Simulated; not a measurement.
# Fe2Cr2S4, LDA: a self-consistent calculation at fixed positions

Program: an electronic-structure code (development build), plane waves with its own PAW datasets. The cell is a known structure type with other elements put in, at an estimated volume. It was generated, and needn't be a real material.

## Input

Lengths are in Å, energies in eV and positions fractional. Keys for the starting density, mixing and convergence are left out.

```yaml
crystal:
  lattice:
    - [3.50987452, -2.02642527, 6.28366496]
    - [-1.75493675, 3.03964248, 0.0]
    - [3.50987452, 2.02642527, -6.28366496]
  atoms:
    - { symbol: Fe, position: [0.2962, 0.2962, 0.8519], spin: 4, spin_axis: [1.0, 0.0, 0.0] }
    - { symbol: Fe, position: [0.7962, 0.2962, 0.3519], spin: 4, spin_axis: [-0.5, 0.86602, 0.0] }
    - { symbol: Cr, position: [0.0, 0.0, 0.0], spin: 3, spin_axis: [-0.49999, -0.86603, 0.0] }
    - { symbol: Cr, position: [0.5, 0.0, 0.5], spin: 3, spin_axis: [1.0, 1.0e-05, 0.0] }
    - { symbol: S, position: [0.0314, 0.5314, 0.2343] }
    - { symbol: S, position: [0.5314, 0.5314, 0.7343] }
    - { symbol: S, position: [0.485, 0.485, 0.2575] }
    - { symbol: S, position: [0.985, 0.485, 0.7575] }
kpoints:
  mp_grid: { grid: [4, 6, 3], shift: [0.0, 0.0, 0.5] }
magnetization:
  noncollinear: true
  spin_orbit: false
scf:
  occupations: { method: fermi_dirac }
hamiltonian:
  pseudopotentials: { kind: paw }
  xc: lda
basis:
  ecutwfc: 420
```

## Result

- Free energy: -18966.4645 eV per cell, -2370.8081 eV per atom (its zero depends on the PAW datasets)
- Energy extrapolated to zero smearing: -18966.3523 eV per cell
- Valence electrons: 84
- k-points at the start of the run: 38
- Spin: spinor wavefunctions
- Total spin moment of the cell: about (-0.1, 0.0, 0.0) μB

Electrons near each atom are the smooth valence density's integral over a sphere (radii in Å: Fe 1.40, Cr 1.40, S 1.32). The spheres may overlap, only waves up to 11 Å⁻¹ are summed, and the values aren't ionic charges. The spin moments are the program's own, under a smooth weight round each atom that overlaps its neighbours', so an atom can show some of a neighbour's spin and they needn't add up to the total.

| Atom | Electrons | Spin moment (x, y, z), μB |
|---|---|---|
| Fe 1 | 15.49 | -2.62, -0.38, 0.00 |
| Fe 2 | 15.49 | -2.62, -0.37, 0.00 |
| Cr 3 | 13.45 | 2.53, 0.36, 0.00 |
| Cr 4 | 13.45 | 2.53, 0.36, 0.00 |
| S 5 | 5.49 | -0.04, -0.01, 0.00 |
| S 6 | 5.49 | -0.04, -0.01, 0.00 |
| S 7 | 5.48 | -0.07, -0.01, 0.00 |
| S 8 | 5.48 | -0.07, -0.01, 0.00 |

Long-wave Fourier components of the smooth valence density, as its integral over the cell times exp(-iG·r), in electrons:

| h k l | d, Å | Re | Im |
|---|---|---|---|
| 1 0 -1 | 6.284 | 1.92 | -10.3 |
| 2 0 -2 | 3.142 | 27.0 | 16.6 |
| 1 -1 1 | 3.001 | 31.6 | 18.3 |
| 1 -1 -1 | 3.001 | 31.6 | -18.3 |
| 1 0 1 | 3.001 | 31.6 | -18.3 |
| 2 -1 0 | 2.893 | 2.29 | -20.9 |
| 0 1 0 | 2.893 | 2.29 | -20.9 |
| 0 0 2 | 2.893 | 2.29 | 20.9 |
| 2 0 0 | 2.554 | 6.55 | 10.5 |
| 2 -1 -2 | 2.554 | 6.55 | 10.5 |
| 0 1 -2 | 2.554 | 6.55 | 10.5 |
| 3 -1 -1 | 2.366 | 12.3 | 19.7 |
| 1 1 -1 | 2.366 | 12.3 | 19.7 |
| 1 0 -3 | 2.366 | 12.3 | 19.7 |

This state isn't known to be the ground state.
